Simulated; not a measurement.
# Ta3Gd3Pt3, PBE: a self-consistent calculation at fixed positions

Program: an electronic-structure code (development build), plane waves with its own PAW datasets. The cell is a known structure type with other elements put in, then strained and with its atoms displaced. It was generated, and needn't be a real material.

## Input

Lengths are in Å, energies in eV and positions fractional. Keys for the starting density, mixing and convergence are left out.

```yaml
crystal:
  lattice:
    - [7.427749, 0.007981, -0.052062]
    - [-3.706962, 6.422387, 0.076561]
    - [-0.028854, 0.032338, 4.056837]
  atoms:
    - { symbol: Ta, position: [0.766826, 0.986991, 0.500739] }
    - { symbol: Ta, position: [0.298402, 0.287581, 0.471503] }
    - { symbol: Ta, position: [0.96399, 0.729867, 0.475292] }
    - { symbol: Gd, position: [0.384507, 0.987516, 0.994641] }
    - { symbol: Gd, position: [0.611133, 0.586202, 0.058595] }
    - { symbol: Gd, position: [0.027217, 0.441604, 0.025012] }
    - { symbol: Pt, position: [0.002681, 0.015986, 0.045641] }
    - { symbol: Pt, position: [0.349797, 0.684748, 0.491351] }
    - { symbol: Pt, position: [0.694912, 0.364538, 0.48852] }
kpoints:
  mp_grid: { grid: [3, 3, 5], shift: [0.5, 0.0, 0.5] }
magnetization:
  spin_polarized: false
scf:
  occupations: { method: fermi_dirac, width: 0.0104 }
  lower_state_search: "off"
hamiltonian:
  pseudopotentials: { kind: paw }
  xc: pbe
basis:
  ecutwfc: 420
```

## Result

- Free energy: -95342.7184 eV per cell, -10593.6354 eV per atom (its zero depends on the PAW datasets)
- Energy extrapolated to zero smearing: -95342.7099 eV per cell
- Valence electrons: 147
- k-points at the start of the run: 23
- Spin: not polarised

Electrons near each atom are the smooth valence density's integral over a sphere (radii in Å: Ta 1.40, Gd 1.40, Pt 1.40). The spheres may overlap, only waves up to 11 Å⁻¹ are summed, and the values aren't ionic charges.

| Atom | Electrons |
|---|---|
| Ta 1 | 11.12 |
| Ta 2 | 11.10 |
| Ta 3 | 11.33 |
| Gd 4 | 15.91 |
| Gd 5 | 16.15 |
| Gd 6 | 15.95 |
| Pt 7 | 17.25 |
| Pt 8 | 17.07 |
| Pt 9 | 17.23 |

Long-wave Fourier components of the smooth valence density, as its integral over the cell times exp(-iG·r), in electrons:

| h k l | d, Å | Re | Im |
|---|---|---|---|
| 1 0 0 | 6.437 | 1.48 | 1.75 |
| 0 1 0 | 6.426 | -6.51 | 5.89 |
| 1 -1 0 | 6.424 | 3.76 | -3.68 |
| 0 0 1 | 4.056 | -1.94 | -14.8 |
| 1 1 0 | 3.715 | 10.9 | -12.2 |
| 2 -1 0 | 3.714 | 15.1 | 14.4 |
| 1 -2 0 | 3.707 | 16.4 | 1.61 |
| 1 -1 -1 | 3.461 | 6.32 | 5.92 |
| 0 1 1 | 3.455 | 12.1 | 2.01 |
| 1 0 -1 | 3.438 | 9.45 | -4.26 |
| 1 0 1 | 3.425 | 13.1 | -8.93 |
| 0 1 -1 | 3.406 | 10.1 | -5.31 |
| 1 -1 1 | 3.399 | 4.91 | -8.19 |
| 2 0 0 | 3.219 | 6.47 | 8.28 |

This state isn't known to be the ground state.
